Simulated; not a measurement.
# O8Al4Ca2, RPBE: a self-consistent calculation at fixed positions

Program: an electronic-structure code (development build), plane waves with its own PAW datasets. The cell is strained, with displaced atoms. It was generated, and needn't be a real material.

## Input

Lengths are in Å, energies in eV and positions fractional. Keys for the starting density, mixing and convergence are left out.

```yaml
crystal:
  lattice:
    - [5.622448, 0.040018, 0.034156]
    - [0.027102, 3.910697, 0.019287]
    - [-1.363934, 0.025449, 6.940162]
  atoms:
    - { symbol: O, position: [0.631311, 0.303391, 0.058276] }
    - { symbol: O, position: [0.349294, 0.715625, 0.915671] }
    - { symbol: O, position: [0.116793, 0.252003, 0.074815] }
    - { symbol: O, position: [0.87033, 0.700612, 0.922752] }
    - { symbol: Al, position: [0.39101, 0.237109, 0.879309] }
    - { symbol: Al, position: [0.651508, 0.789611, 0.103867] }
    - { symbol: Ca, position: [0.730391, 0.218595, 0.4322] }
    - { symbol: Ca, position: [0.245458, 0.722397, 0.583337] }
    - { symbol: O, position: [0.569581, 0.193963, 0.693133] }
    - { symbol: O, position: [0.446041, 0.724851, 0.300199] }
    - { symbol: O, position: [0.076536, 0.259504, 0.698398] }
    - { symbol: O, position: [0.956926, 0.768603, 0.308538] }
    - { symbol: Al, position: [0.809402, 0.250345, 0.879498] }
    - { symbol: Al, position: [0.136905, 0.779888, 0.122808] }
kpoints:
  mp_grid: { grid: [3, 5, 3], shift: [0.0, 0.0, 0.0] }
magnetization:
  spin_polarized: false
scf:
  occupations: { method: fermi_dirac, width: 0.1412 }
  lower_state_search: "off"
hamiltonian:
  pseudopotentials: { kind: paw }
  xc: rpbe
basis:
  ecutwfc: 420
```

## Result

- Free energy: -10375.0195 eV per cell, -741.0728 eV per atom (its zero depends on the PAW datasets)
- Energy extrapolated to zero smearing: -10375.0195 eV per cell
- Valence electrons: 80
- k-points at the start of the run: 23
- Spin: not polarised

Electrons near each atom are the smooth valence density's integral over a sphere (radii in Å: O 0.95, Al 1.40, Ca 1.40). The spheres may overlap, only waves up to 11 Å⁻¹ are summed, and the values aren't ionic charges.

| Atom | Electrons |
|---|---|
| O 1 | 6.01 |
| O 2 | 5.85 |
| O 3 | 5.80 |
| O 4 | 5.88 |
| Al 5 | 4.22 |
| Al 6 | 3.32 |
| Ca 7 | 8.55 |
| Ca 8 | 8.64 |
| O 9 | 5.90 |
| O 10 | 5.73 |
| O 11 | 5.73 |
| O 12 | 5.79 |
| Al 13 | 4.34 |
| Al 14 | 3.70 |

Long-wave Fourier components of the smooth valence density, as its integral over the cell times exp(-iG·r), in electrons:

| h k l | d, Å | Re | Im |
|---|---|---|---|
| 0 0 1 | 6.948 | 3.82 | 1.82 |
| 1 0 0 | 5.523 | -0.23 | -0.29 |
| 1 0 -1 | 4.781 | -5.64 | 0.87 |
| 1 0 1 | 3.977 | 6.92 | -0.08 |
| 0 1 0 | 3.910 | -2.47 | 0.10 |
| 0 0 2 | 3.474 | 3.84 | 0.46 |
| 0 1 1 | 3.422 | 1.85 | -0.61 |
| 0 1 -1 | 3.393 | -10.1 | 0.04 |
| 1 0 -2 | 3.225 | 9.44 | 3.26 |
| 1 1 0 | 3.215 | 12.3 | 3.06 |
| 1 -1 0 | 3.168 | -12.3 | 1.07 |
| 1 1 -1 | 3.037 | -7.53 | -1.76 |
| 1 -1 -1 | 3.017 | 10.7 | 1.21 |
| 1 1 1 | 2.812 | -8.85 | -6.55 |

This state isn't known to be the ground state.
